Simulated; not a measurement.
# NbPd3, a composed functional: a self-consistent calculation at fixed positions

Program: an electronic-structure code (development build), plane waves with its own PAW datasets. The cell matches entry 1522416 of the Crystallography Open Database, at 1.008 times its volume per atom.

## Input

Lengths are in Å, energies in eV and positions fractional. Keys for the starting density, mixing and convergence are left out.

```yaml
crystal:
  lattice:
    - [-1.94040388, 1.94040388, 3.99111496]
    - [1.94040388, -1.94040388, 3.99111496]
    - [1.94040388, 1.94040388, -3.99111496]
  atoms:
    - { symbol: Nb, position: [0.0, 0.0, 0.0] }
    - { symbol: Pd, position: [0.75, 0.25, 0.5] }
    - { symbol: Pd, position: [0.25, 0.75, 0.5] }
    - { symbol: Pd, position: [0.5, 0.5, 0.0] }
kpoints:
  mp_grid: { grid: [5, 5, 7], shift: [0.5, 0.5, 0.0] }
magnetization:
  spin_polarized: false
scf:
  occupations: { method: cold, width: 0.0185 }
  lower_state_search: "off"
hamiltonian:
  pseudopotentials: { kind: paw }
  xc: { exchange: { rpw86: 0.11, rpbe: 0.89 }, correlation: pbesol }
basis:
  ecutwfc: 420
```

## Result

- Free energy: -25551.9743 eV per cell, -6387.9936 eV per atom (its zero depends on the PAW datasets)
- Energy extrapolated to zero smearing: -25551.9744 eV per cell
- Valence electrons: 67
- k-points at the start of the run: 54
- Spin: not polarised

Electrons near each atom are the smooth valence density's integral over a sphere (radii in Å: Nb 1.40, Pd 1.40). The spheres may overlap, only waves up to 11 Å⁻¹ are summed, and the values aren't ionic charges.

| Atom | Electrons |
|---|---|
| Nb 1 | 11.31 |
| Pd 2 | 17.53 |
| Pd 3 | 17.53 |
| Pd 4 | 17.55 |

Long-wave Fourier components of the smooth valence density, as its integral over the cell times exp(-iG·r), in electrons:

| h k l | d, Å | Re | Im |
|---|---|---|---|
| 1 1 -1 | 3.991 | -5.25 | 0.00 |
| 0 1 0 | 3.490 | -5.14 | 0.00 |
| 0 1 -1 | 3.490 | -5.14 | 0.00 |
| 1 0 0 | 3.490 | -5.14 | 0.00 |
| 1 0 -1 | 3.490 | -5.14 | 0.00 |
| 0 0 1 | 2.744 | -4.74 | 0.00 |
| 1 -1 0 | 2.744 | -4.73 | 0.00 |
| 0 2 -1 | 2.261 | 30.8 | 0.00 |
| 1 1 0 | 2.261 | 30.8 | 0.00 |
| 1 1 -2 | 2.261 | 30.8 | 0.00 |
| 2 0 -1 | 2.261 | 30.8 | 0.00 |
| 1 2 -2 | 2.195 | -4.07 | 0.00 |
| 1 2 -1 | 2.195 | -4.08 | 0.00 |
| 2 1 -2 | 2.195 | -4.07 | 0.00 |

This state isn't known to be the ground state.
